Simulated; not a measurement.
# Ni5Ca, PBE +U: a self-consistent calculation at fixed positions

Program: an electronic-structure code (development build), plane waves with its own PAW datasets. The cell is a crystal's, with a point defect. It was generated, and needn't be a real material.

## Input

Lengths are in Å, energies in eV and positions fractional. Keys for the starting density, mixing and convergence are left out.

```yaml
crystal:
  lattice:
    - [2.417951, 4.187586, 0.000159]
    - [-2.418447, 4.187873, -0.000137]
    - [0.000238, 1.1e-05, 3.892669]
  atoms:
    - { symbol: Ni, position: [0.532559, 0.458998, 0.521516], spin: 2.0 }
    - { symbol: Ca, position: [0.518952, 0.994619, 0.514331] }
    - { symbol: Ni, position: [0.994629, 0.519605, 0.474287], spin: -2.0 }
    - { symbol: Ni, position: [0.955343, 0.036251, 0.990661], spin: 2.0 }
    - { symbol: Ni, position: [0.319629, 0.342777, 0.975904], spin: -2.0 }
    - { symbol: Ni, position: [0.681397, 0.668199, 0.025872], spin: 2.0 }
kpoints:
  mp_grid: { grid: [4, 4, 5], shift: [0.0, 0.0, 0.5] }
magnetization:
  spin_polarized: true
  magnetic_field: -14.1
scf:
  occupations: { method: fermi_dirac, width: 0.0211 }
hamiltonian:
  pseudopotentials: { kind: paw }
  xc: pbe
  hubbard:
    projectors: atomic
    sites: [{ species: Ni, l: d, u: 3.2, j: 0.58 }]
basis:
  ecutwfc: 420
```

## Result

- Free energy: -31006.4195 eV per cell, -5167.7366 eV per atom (its zero depends on the PAW datasets)
- Energy extrapolated to zero smearing: -31006.4178 eV per cell
- Valence electrons: 100
- k-points at the start of the run: 42
- Spin: collinear
- Total spin moment of the cell: about -1.0 μB

Electrons near each atom are the smooth valence density's integral over a sphere (radii in Å: Ni 1.38, Ca 1.40). The spheres may overlap, only waves up to 11 Å⁻¹ are summed, and the values aren't ionic charges. The spin moments are the program's own, from other spheres that don't overlap.

| Atom | Electrons | Spin moment, μB |
|---|---|---|
| Ni 1 | 17.99 | -0.06 |
| Ca 2 | 9.44 | 0.01 |
| Ni 3 | 18.09 | -0.05 |
| Ni 4 | 17.21 | -0.94 |
| Ni 5 | 17.92 | -0.05 |
| Ni 6 | 17.98 | -0.04 |

Long-wave Fourier components of the smooth valence density, as the integral over the cell of the density times exp(-iG·r), in electrons:

| h k l | d, Å | Re | Im |
|---|---|---|---|
| 0 1 0 | 4.189 | -24.3 | -4.74 |
| 1 0 0 | 4.188 | -5.10 | 8.85 |
| 1 1 0 | 4.188 | -8.96 | 4.30 |
| 0 0 1 | 3.893 | 8.15 | 0.95 |
| 0 1 -1 | 2.852 | 15.2 | -2.57 |
| 1 0 1 | 2.851 | 10.0 | -3.67 |
| 0 1 1 | 2.851 | 24.0 | 0.62 |
| 1 1 1 | 2.851 | 0.42 | 3.37 |
| 1 1 -1 | 2.851 | 7.38 | -5.50 |
| 1 0 -1 | 2.851 | 3.53 | 3.51 |
| 1 -1 0 | 2.418 | 28.9 | 0.02 |
| 1 2 0 | 2.418 | 31.7 | -9.87 |
| 2 1 0 | 2.418 | 15.7 | 4.45 |
| 0 2 0 | 2.094 | 23.7 | -1.20 |

This state isn't known to be the ground state.
